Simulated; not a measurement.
# Si6Se6Zr6, PBE: a self-consistent calculation at fixed positions

Program: an electronic-structure code (development build), plane waves with its own PAW datasets. The cell is a slab in vacuum. It was generated, and needn't be a real material.

## Input

Lengths are in Å, energies in eV and positions fractional. Keys for the starting density, mixing and convergence are left out.

```yaml
crystal:
  lattice:
    - [5.031396, 0.0, 0.0]
    - [2.507238, 8.621627, 0.0]
    - [0.0, 0.0, 23.84723332]
  atoms:
    - { symbol: Si, position: [0.091746, 0.026476, 0.37239744] }
    - { symbol: Si, position: [0.549959, 0.110438, 0.47289065] }
    - { symbol: Si, position: [0.971264, 0.210108, 0.56873135] }
    - { symbol: Si, position: [0.604191, 0.003969, 0.36979871] }
    - { symbol: Si, position: [0.030417, 0.104318, 0.47056753] }
    - { symbol: Si, position: [0.51143, 0.188342, 0.5680204] }
    - { symbol: Se, position: [0.646307, 0.397559, 0.3795469] }
    - { symbol: Se, position: [0.089597, 0.480631, 0.48378591] }
    - { symbol: Se, position: [0.534461, 0.584912, 0.58160992] }
    - { symbol: Se, position: [0.021497, 0.621447, 0.35643548] }
    - { symbol: Se, position: [0.481978, 0.702053, 0.457393] }
    - { symbol: Se, position: [0.941337, 0.803342, 0.5518807] }
    - { symbol: Zr, position: [0.93582, 0.831032, 0.4409354] }
    - { symbol: Zr, position: [0.392492, 0.905241, 0.54368048] }
    - { symbol: Zr, position: [0.8363, 0.000909, 0.64356452] }
    - { symbol: Zr, position: [0.181084, 0.295498, 0.39271673] }
    - { symbol: Zr, position: [0.635578, 0.372885, 0.49388566] }
    - { symbol: Zr, position: [0.107498, 0.46747, 0.59149826] }
kpoints:
  mp_grid: { grid: [4, 2, 1], shift: [0.0, 0.5, 0.0] }
magnetization:
  spin_polarized: false
scf:
  occupations: { method: fermi_dirac }
  lower_state_search: "off"
hamiltonian:
  pseudopotentials: { kind: paw }
  xc: pbe
efield:
  axis: 3
  dipole_correction: true
basis:
  ecutwfc: 420
```

## Result

- Free energy: -61738.9393 eV per cell, -3429.9411 eV per atom (its zero depends on the PAW datasets)
- Energy extrapolated to zero smearing: -61738.7465 eV per cell
- Valence electrons: 192
- k-points at the start of the run: 4
- Spin: not polarised

Electrons near each atom are the smooth valence density's integral over a sphere (radii in Å: Si 1.40, Se 1.40, Zr 1.40). The spheres may overlap, only waves up to 11 Å⁻¹ are summed, and the values aren't ionic charges.

| Atom | Electrons |
|---|---|
| Si 1 | 3.38 |
| Si 2 | 3.74 |
| Si 3 | 3.59 |
| Si 4 | 3.24 |
| Si 5 | 3.71 |
| Si 6 | 3.68 |
| Se 7 | 15.05 |
| Se 8 | 15.27 |
| Se 9 | 15.16 |
| Se 10 | 14.87 |
| Se 11 | 15.11 |
| Se 12 | 15.26 |
| Zr 13 | 10.23 |
| Zr 14 | 10.11 |
| Zr 15 | 9.90 |
| Zr 16 | 10.12 |
| Zr 17 | 10.34 |
| Zr 18 | 10.07 |

Long-wave Fourier components of the smooth valence density, as the integral over the cell of the density times exp(-iG·r), in electrons:

| h k l | d, Å | Re | Im |
|---|---|---|---|
| 0 0 1 | 23.847 | -162 | -13.4 |
| 0 0 2 | 11.924 | 91.8 | 15.6 |
| 0 1 0 | 8.622 | -32.5 | 19.7 |
| 0 1 1 | 8.108 | 23.3 | -3.35 |
| 0 1 -1 | 8.108 | 32.9 | -33.7 |
| 0 0 3 | 7.949 | -19.7 | -4.31 |
| 0 1 2 | 6.987 | -7.13 | -2.37 |
| 0 1 -2 | 6.987 | -25.8 | 34.0 |
| 0 0 4 | 5.962 | -21.3 | -12.0 |
| 0 1 3 | 5.844 | -9.35 | -5.30 |
| 0 1 -3 | 5.844 | 14.6 | -20.2 |
| 0 1 4 | 4.904 | 17.6 | 16.1 |
| 0 1 -4 | 4.904 | -3.14 | 1.91 |
| 1 0 0 | 4.831 | 12.8 | 7.69 |

This state isn't known to be the ground state.
